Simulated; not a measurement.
# Se6Tl4Sn2, a composed functional: a self-consistent calculation at fixed positions

Program: an electronic-structure code (development build), plane waves with its own PAW datasets. The cell is a known structure type with other elements put in, at an estimated volume. It was generated, and needn't be a real material.

## Input

Lengths are in Å, energies in eV and positions fractional. Keys for the starting density, mixing and convergence are left out.

```yaml
crystal:
  lattice:
    - [0.0, 3.978408, 0.0]
    - [11.952335, -1.989204, 0.0]
    - [0.539618, 0.0, -7.640172]
  atoms:
    - { symbol: Se, position: [0.087, 0.174, 0.9884] }
    - { symbol: Se, position: [0.913, 0.826, 0.0116] }
    - { symbol: Tl, position: [0.5059, 0.0118, 0.7475] }
    - { symbol: Tl, position: [0.4941, 0.9882, 0.2525] }
    - { symbol: Tl, position: [0.3364, 0.6728, 0.7875] }
    - { symbol: Tl, position: [0.6636, 0.3272, 0.2125] }
    - { symbol: Sn, position: [0.1491, 0.2982, 0.7188] }
    - { symbol: Sn, position: [0.8509, 0.7018, 0.2812] }
    - { symbol: Se, position: [0.0894, 0.1788, 0.472] }
    - { symbol: Se, position: [0.9106, 0.8212, 0.528] }
    - { symbol: Se, position: [0.7141, 0.4282, 0.712] }
    - { symbol: Se, position: [0.2859, 0.5718, 0.288] }
kpoints:
  mp_grid: { grid: [5, 2, 3], shift: [0.5, 0.0, 0.5] }
magnetization:
  spin_polarized: false
scf:
  occupations: { method: fermi_dirac }
  lower_state_search: "off"
hamiltonian:
  pseudopotentials: { kind: paw }
  xc: { exchange: r2scan, correlation: pbe }
basis:
  ecutwfc: 500
```

## Result

- Free energy: -90775.2838 eV per cell, -7564.6070 eV per atom (its zero depends on the PAW datasets)
- Energy extrapolated to zero smearing: -90775.2837 eV per cell
- Valence electrons: 176
- k-points at the start of the run: 16
- Spin: not polarised

Electrons near each atom are the smooth valence density's integral over a sphere (radii in Å: Se 1.40, Tl 1.40, Sn 1.40). The spheres may overlap, only waves up to 11 Å⁻¹ are summed, and the values aren't ionic charges.

| Atom | Electrons |
|---|---|
| Se 1 | 15.06 |
| Se 2 | 15.06 |
| Tl 3 | 11.12 |
| Tl 4 | 11.12 |
| Tl 5 | 11.14 |
| Tl 6 | 11.14 |
| Sn 7 | 12.37 |
| Sn 8 | 12.37 |
| Se 9 | 15.07 |
| Se 10 | 15.07 |
| Se 11 | 15.10 |
| Se 12 | 15.10 |

Long-wave Fourier components of the smooth valence density, as the integral over the cell of the density times exp(-iG·r), in electrons:

| h k l | d, Å | Re | Im |
|---|---|---|---|
| 0 1 0 | 11.923 | 4.96 | 0.00 |
| 0 0 1 | 7.640 | -6.54 | 0.00 |
| 0 1 1 | 6.649 | 20.6 | 0.00 |
| 0 1 -1 | 6.236 | -8.88 | 0.00 |
| 0 2 0 | 5.961 | -27.1 | 0.00 |
| 0 2 1 | 4.869 | -18.5 | 0.00 |
| 0 2 -1 | 4.547 | 13.6 | 0.00 |
| 0 3 0 | 3.974 | -5.42 | 0.00 |
| 1 0 0 | 3.924 | 22.4 | 0.00 |
| 1 -1 0 | 3.924 | 22.4 | 0.00 |
| 0 0 2 | 3.820 | -23.5 | 0.00 |
| 0 1 2 | 3.715 | 28.8 | 0.00 |
| 0 3 1 | 3.632 | 19.4 | 0.00 |
| 0 1 -2 | 3.566 | 43.1 | 0.00 |

This state isn't known to be the ground state.
